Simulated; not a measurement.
# Pd4Se8, a composed functional: a self-consistent calculation at fixed positions

Program: an electronic-structure code (development build), plane waves with its own PAW datasets. The cell is a slab in vacuum. It was generated, and needn't be a real material.

## Input

Lengths are in Å, energies in eV and positions fractional. Keys for the starting density, mixing and convergence are left out.

```yaml
crystal:
  lattice:
    - [7.722675, 0.0, 0.0]
    - [-0.18841, -5.98995, 0.0]
    - [0.0, 0.0, 21.43021594]
  atoms:
    - { symbol: Pd, position: [0.99394, 0.981955, 0.42160866] }
    - { symbol: Pd, position: [0.495816, 0.045654, 0.55391493] }
    - { symbol: Pd, position: [0.99416, 0.506856, 0.55861856] }
    - { symbol: Pd, position: [0.523569, 0.50022, 0.4277569] }
    - { symbol: Se, position: [0.419497, 0.152438, 0.45467718] }
    - { symbol: Se, position: [0.875149, 0.872516, 0.52436749] }
    - { symbol: Se, position: [0.562565, 0.394961, 0.58965322] }
    - { symbol: Se, position: [0.112514, 0.577577, 0.39663623] }
    - { symbol: Se, position: [0.595377, 0.876798, 0.39864277] }
    - { symbol: Se, position: [0.09817, 0.157773, 0.60336377] }
    - { symbol: Se, position: [0.415462, 0.618872, 0.52777765] }
    - { symbol: Se, position: [0.930118, 0.363551, 0.46849788] }
kpoints:
  mp_grid: { grid: [3, 3, 1], shift: [0.0, 0.5, 0.0] }
magnetization:
  spin_polarized: false
scf:
  occupations: { method: fermi_dirac }
  lower_state_search: "off"
hamiltonian:
  pseudopotentials: { kind: paw }
  xc: { exchange: slater, correlation: pbe }
efield:
  axis: 3
  dipole_correction: true
basis:
  ecutwfc: 420
```

## Result

- Free energy: -69925.1991 eV per cell, -5827.0999 eV per atom (its zero depends on the PAW datasets)
- Energy extrapolated to zero smearing: -69925.0825 eV per cell
- Valence electrons: 200
- k-points at the start of the run: 5
- Spin: not polarised

Electrons near each atom are the smooth valence density's integral over a sphere (radii in Å: Pd 1.40, Se 1.40). The spheres may overlap, only waves up to 11 Å⁻¹ are summed, and the values aren't ionic charges.

| Atom | Electrons |
|---|---|
| Pd 1 | 17.08 |
| Pd 2 | 17.35 |
| Pd 3 | 17.40 |
| Pd 4 | 17.38 |
| Se 5 | 15.16 |
| Se 6 | 14.76 |
| Se 7 | 15.15 |
| Se 8 | 14.79 |
| Se 9 | 14.87 |
| Se 10 | 14.70 |
| Se 11 | 15.06 |
| Se 12 | 15.15 |

Long-wave Fourier components of the smooth valence density, as the integral over the cell of the density times exp(-iG·r), in electrons:

| h k l | d, Å | Re | Im |
|---|---|---|---|
| 0 0 1 | 21.430 | -179 | -7.27 |
| 0 0 2 | 10.715 | 122 | 10.8 |
| 1 0 0 | 7.719 | -4.17 | 1.15 |
| 1 0 1 | 7.262 | 6.09 | -1.44 |
| 1 0 -1 | 7.262 | 3.01 | -2.85 |
| 0 0 3 | 7.143 | -51.5 | -8.55 |
| 1 0 2 | 6.263 | -7.25 | 3.87 |
| 1 0 -2 | 6.263 | -3.05 | 5.13 |
| 0 1 0 | 5.990 | -8.24 | -8.58 |
| 0 1 1 | 5.769 | 22.9 | 6.03 |
| 0 1 -1 | 5.769 | -7.69 | 9.23 |
| 0 0 4 | 5.358 | -11.2 | 1.38 |
| 1 0 3 | 5.243 | 6.04 | -7.19 |
| 1 0 -3 | 5.243 | 3.53 | -6.27 |

This state isn't known to be the ground state.
